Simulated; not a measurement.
# Cu2Te2, r2SCAN +U: a self-consistent calculation at fixed positions

Program: an electronic-structure code (development build), plane waves with its own PAW datasets. The cell is a known structure type with other elements put in, at an estimated volume. It was generated, and needn't be a real material.

## Input

Lengths are in Å, energies in eV and positions fractional. Keys for the starting density, mixing and convergence are left out.

```yaml
crystal:
  lattice:
    - [5.60956712, 2.80478356, 2.80478356]
    - [2.80478356, 5.60956712, 2.80478356]
    - [2.80478356, 2.80478356, 5.60956712]
  atoms:
    - { symbol: Cu, position: [0.0, 0.0, 0.0], spin: 1.0 }
    - { symbol: Cu, position: [0.5, 0.5, 0.5], spin: 1.0 }
    - { symbol: Te, position: [0.25, 0.25, 0.25] }
    - { symbol: Te, position: [0.75, 0.75, 0.75] }
kpoints:
  mp_grid: { grid: [5, 5, 5], shift: [0.5, 0.5, 0.5] }
magnetization:
  spin_polarized: true
scf:
  occupations: { method: gaussian, width: 0.0578 }
  lower_state_search: "off"
hamiltonian:
  pseudopotentials: { kind: paw }
  xc: r2scan
  hubbard:
    projectors: all-electron-ortho-atomic
    sites: [{ species: Cu, l: d, u_eff: 4.49 }]
basis:
  ecutwfc: 500
```

## Result

- Free energy: -27251.0244 eV per cell, -6812.7561 eV per atom (its zero depends on the PAW datasets)
- Valence electrons: 70
- Spin: collinear
- Total spin moment of the cell: about 0.2 μB

Electrons near each atom are the smooth valence density's integral over a sphere (radii in Å: Cu 1.40, Te 1.40). The spheres may overlap, only waves up to 11 Å⁻¹ are summed, and the values aren't ionic charges. The spin moments are the program's own, from other spheres that don't overlap.

| Atom | Electrons | Spin moment, μB |
|---|---|---|
| Cu 1 | 18.31 | 0.02 |
| Cu 2 | 18.31 | 0.02 |
| Te 3 | 14.06 | 0.05 |
| Te 4 | 14.06 | 0.05 |

Long-wave Fourier components of the smooth valence density, as the integral over the cell of the density times exp(-iG·r), in electrons:

| h k l | d, Å | Re | Im |
|---|---|---|---|
| 0 1 1 | 3.239 | 10.2 | 0.00 |
| 1 0 1 | 3.239 | 10.2 | 0.00 |
| 1 1 0 | 3.239 | 10.2 | 0.00 |
| 2 2 2 | 3.239 | 10.2 | 0.00 |
| 1 2 1 | 2.805 | 45.8 | 0.00 |
| 2 1 1 | 2.805 | 45.8 | 0.00 |
| 1 1 2 | 2.805 | 45.8 | 0.00 |
| 0 1 -1 | 1.983 | 34.6 | 0.00 |
| 1 0 -1 | 1.983 | 34.6 | 0.00 |
| 1 -1 0 | 1.983 | 34.6 | 0.00 |
| 2 3 3 | 1.983 | 34.6 | 0.00 |
| 3 2 3 | 1.983 | 34.6 | 0.00 |
| 3 3 2 | 1.983 | 34.6 | 0.00 |
| 1 3 2 | 1.691 | 10.4 | 0.00 |

This state isn't known to be the ground state.
